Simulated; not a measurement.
# Zn20La4, a composed functional: a self-consistent calculation at fixed positions

Program: an electronic-structure code (development build), plane waves with its own PAW datasets. The cell is strained, with displaced atoms. It was generated, and needn't be a real material.

## Input

Lengths are in Å, energies in eV and positions fractional. Keys for the starting density, mixing and convergence are left out.

```yaml
crystal:
  lattice:
    - [8.375908, 4.729478, 0.04074]
    - [-2.754135, 4.663947, -0.029383]
    - [2.865486, 4.6754, 8.240871]
  atoms:
    - { symbol: Zn, position: [0.159541, 0.498445, 6.3e-05] }
    - { symbol: Zn, position: [0.670492, 0.995684, 0.004777] }
    - { symbol: Zn, position: [0.418814, 0.756783, 0.503372] }
    - { symbol: Zn, position: [0.919662, 0.262837, 0.497049] }
    - { symbol: Zn, position: [0.336558, 0.995102, 0.997796] }
    - { symbol: Zn, position: [0.079049, 0.765527, 0.496835] }
    - { symbol: Zn, position: [0.833379, 0.501256, 0.003836] }
    - { symbol: Zn, position: [0.587439, 0.238224, 0.500547] }
    - { symbol: La, position: [0.991553, 4.0e-06, 0.001974] }
    - { symbol: La, position: [0.502564, 0.499691, 0.001262] }
    - { symbol: La, position: [0.247669, 0.252839, 0.500692] }
    - { symbol: La, position: [0.755472, 0.757758, 0.49727] }
    - { symbol: Zn, position: [0.12488, 0.625438, 0.248079] }
    - { symbol: Zn, position: [0.630099, 0.125219, 0.244865] }
    - { symbol: Zn, position: [0.375508, 0.864571, 0.753897] }
    - { symbol: Zn, position: [0.873858, 0.381185, 0.750709] }
    - { symbol: Zn, position: [0.116334, 0.125805, 0.253695] }
    - { symbol: Zn, position: [0.624139, 0.621387, 0.252481] }
    - { symbol: Zn, position: [0.37802, 0.373143, 0.744235] }
    - { symbol: Zn, position: [0.879367, 0.861434, 0.747701] }
    - { symbol: Zn, position: [0.38166, 0.875127, 0.251943] }
    - { symbol: Zn, position: [0.133112, 0.621561, 0.743455] }
    - { symbol: Zn, position: [0.869855, 0.369441, 0.25971] }
    - { symbol: Zn, position: [0.627128, 0.124858, 0.756634] }
kpoints:
  mp_grid: { grid: [2, 4, 3], shift: [0.5, 0.0, 0.5] }
magnetization:
  spin_polarized: false
scf:
  occupations: { method: fermi_dirac }
  lower_state_search: "off"
hamiltonian:
  pseudopotentials: { kind: paw }
  xc: { exchange: { rpbe: 0.24, rpw86: 0.76 }, correlation: lyp }
basis:
  ecutwfc: 420
```

## Result

- Free energy: -92022.9886 eV per cell, -3834.2912 eV per atom (its zero depends on the PAW datasets)
- Energy extrapolated to zero smearing: -92022.7948 eV per cell
- Valence electrons: 284
- k-points at the start of the run: 12
- Spin: not polarised

Electrons near each atom are the smooth valence density's integral over a sphere (radii in Å: Zn 1.40, La 1.40). The spheres may overlap, only waves up to 11 Å⁻¹ are summed, and the values aren't ionic charges.

| Atom | Electrons |
|---|---|
| Zn 1 | 11.46 |
| Zn 2 | 11.51 |
| Zn 3 | 11.50 |
| Zn 4 | 11.51 |
| Zn 5 | 11.44 |
| Zn 6 | 11.50 |
| Zn 7 | 11.49 |
| Zn 8 | 11.46 |
| La 9 | 8.21 |
| La 10 | 8.20 |
| La 11 | 8.21 |
| La 12 | 8.23 |
| Zn 13 | 11.43 |
| Zn 14 | 11.48 |
| Zn 15 | 11.45 |
| Zn 16 | 11.43 |
| Zn 17 | 11.44 |
| Zn 18 | 11.45 |
| Zn 19 | 11.41 |
| Zn 20 | 11.43 |
| Zn 21 | 11.40 |
| Zn 22 | 11.43 |
| Zn 23 | 11.47 |
| Zn 24 | 11.39 |

Long-wave Fourier components of the smooth valence density, as its integral over the cell times exp(-iG·r), in electrons:

| h k l | d, Å | Re | Im |
|---|---|---|---|
| 1 0 1 | 8.336 | 0.94 | 0.11 |
| 1 0 0 | 8.274 | 0.99 | 2.61 |
| 0 0 1 | 8.235 | -1.01 | -0.93 |
| 0 1 0 | 5.161 | 0.20 | 1.25 |
| 0 1 1 | 5.128 | -1.84 | -0.97 |
| 2 0 1 | 4.808 | -54.1 | -1.59 |
| 1 0 2 | 4.785 | 0.46 | 1.41 |
| 1 -1 0 | 4.758 | -54.6 | 1.20 |
| 1 0 -1 | 4.750 | -3.53 | 1.96 |
| 1 1 1 | 4.680 | -52.7 | -0.09 |
| 2 0 2 | 4.168 | -0.19 | 0.65 |
| 1 -1 1 | 4.144 | 0.82 | 0.72 |
| 2 0 0 | 4.137 | 1.57 | 0.51 |
| 0 0 2 | 4.117 | -14.6 | 0.29 |

This state isn't known to be the ground state.
